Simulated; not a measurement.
# B6K2H6Sn, a composed functional: a self-consistent calculation at fixed positions

Program: an electronic-structure code (development build), plane waves with its own PAW datasets. The cell is a crystal's, with a point defect. It was generated, and needn't be a real material.

## Input

Lengths are in Å, energies in eV and positions fractional. Keys for the starting density, mixing and convergence are left out.

```yaml
crystal:
  lattice:
    - [0.120769, 4.649795, 4.584057]
    - [4.77239, -0.002468, 4.707294]
    - [4.812534, 4.813176, -0.042612]
  atoms:
    - { symbol: B, position: [0.858121, 0.136088, 0.143674] }
    - { symbol: B, position: [0.134075, 0.869049, 0.129209] }
    - { symbol: B, position: [0.140697, 0.866044, 0.859113] }
    - { symbol: B, position: [0.868818, 0.129009, 0.866155] }
    - { symbol: B, position: [0.139262, 0.135534, 0.860733] }
    - { symbol: B, position: [0.861169, 0.872708, 0.136406] }
    - { symbol: K, position: [0.259589, 0.25591, 0.240493] }
    - { symbol: K, position: [0.745619, 0.754901, 0.749209] }
    - { symbol: H, position: [0.747072, 0.254546, 0.262168] }
    - { symbol: H, position: [0.259911, 0.734656, 0.259949] }
    - { symbol: H, position: [0.257044, 0.747551, 0.747677] }
    - { symbol: H, position: [0.738559, 0.257335, 0.747759] }
    - { symbol: H, position: [0.260534, 0.251904, 0.74188] }
    - { symbol: H, position: [0.759136, 0.740841, 0.2552] }
    - { symbol: Sn, position: [0.471728, 0.562835, 0.491428] }
kpoints:
  mp_grid: { grid: [4, 4, 3], shift: [0.5, 0.0, 0.0] }
magnetization:
  spin_polarized: false
scf:
  occupations: { method: methfessel_paxton, width: 0.1441 }
  lower_state_search: "off"
hamiltonian:
  pseudopotentials: { kind: paw }
  xc: { exchange: { b88: 0.15, rpbe: 0.85 }, correlation: pbe }
basis:
  ecutwfc: 420
```

## Result

- Free energy: -10154.5941 eV per cell, -676.9729 eV per atom (its zero depends on the PAW datasets)
- Energy extrapolated to zero smearing: -10154.5943 eV per cell
- Valence electrons: 56
- k-points at the start of the run: 24
- Spin: not polarised

Electrons near each atom are the smooth valence density's integral over a sphere (radii in Å: B 1.15, K 1.40, H 0.66, Sn 1.40). The spheres may overlap, only waves up to 11 Å⁻¹ are summed, and the values aren't ionic charges.

| Atom | Electrons |
|---|---|
| B 1 | 3.40 |
| B 2 | 3.40 |
| B 3 | 3.49 |
| B 4 | 3.43 |
| B 5 | 3.46 |
| B 6 | 3.55 |
| K 7 | 7.80 |
| K 8 | 7.80 |
| H 9 | 0.84 |
| H 10 | 0.79 |
| H 11 | 0.89 |
| H 12 | 0.80 |
| H 13 | 0.86 |
| H 14 | 0.88 |
| Sn 15 | 12.18 |

Long-wave Fourier components of the smooth valence density, as its integral over the cell times exp(-iG·r), in electrons:

| h k l | d, Å | Re | Im |
|---|---|---|---|
| 0 0 1 | 5.532 | -1.96 | -0.56 |
| 0 1 0 | 5.472 | -1.07 | 4.33 |
| 1 1 1 | 5.465 | -1.61 | 1.83 |
| 1 0 0 | 5.282 | -2.73 | -2.03 |
| 0 1 1 | 4.729 | 6.74 | -3.49 |
| 1 0 1 | 4.728 | 7.39 | 2.17 |
| 1 1 0 | 4.664 | 7.27 | -1.59 |
| 1 1 2 | 3.403 | 21.2 | -0.74 |
| 0 1 -1 | 3.381 | 20.3 | -4.64 |
| 1 2 1 | 3.351 | 19.6 | -5.02 |
| 1 0 -1 | 3.291 | 20.1 | 0.60 |
| 1 -1 0 | 3.288 | 19.0 | 4.85 |
| 2 1 1 | 3.263 | 20.4 | -0.23 |
| 1 0 2 | 2.899 | -6.56 | -2.33 |

This state isn't known to be the ground state.
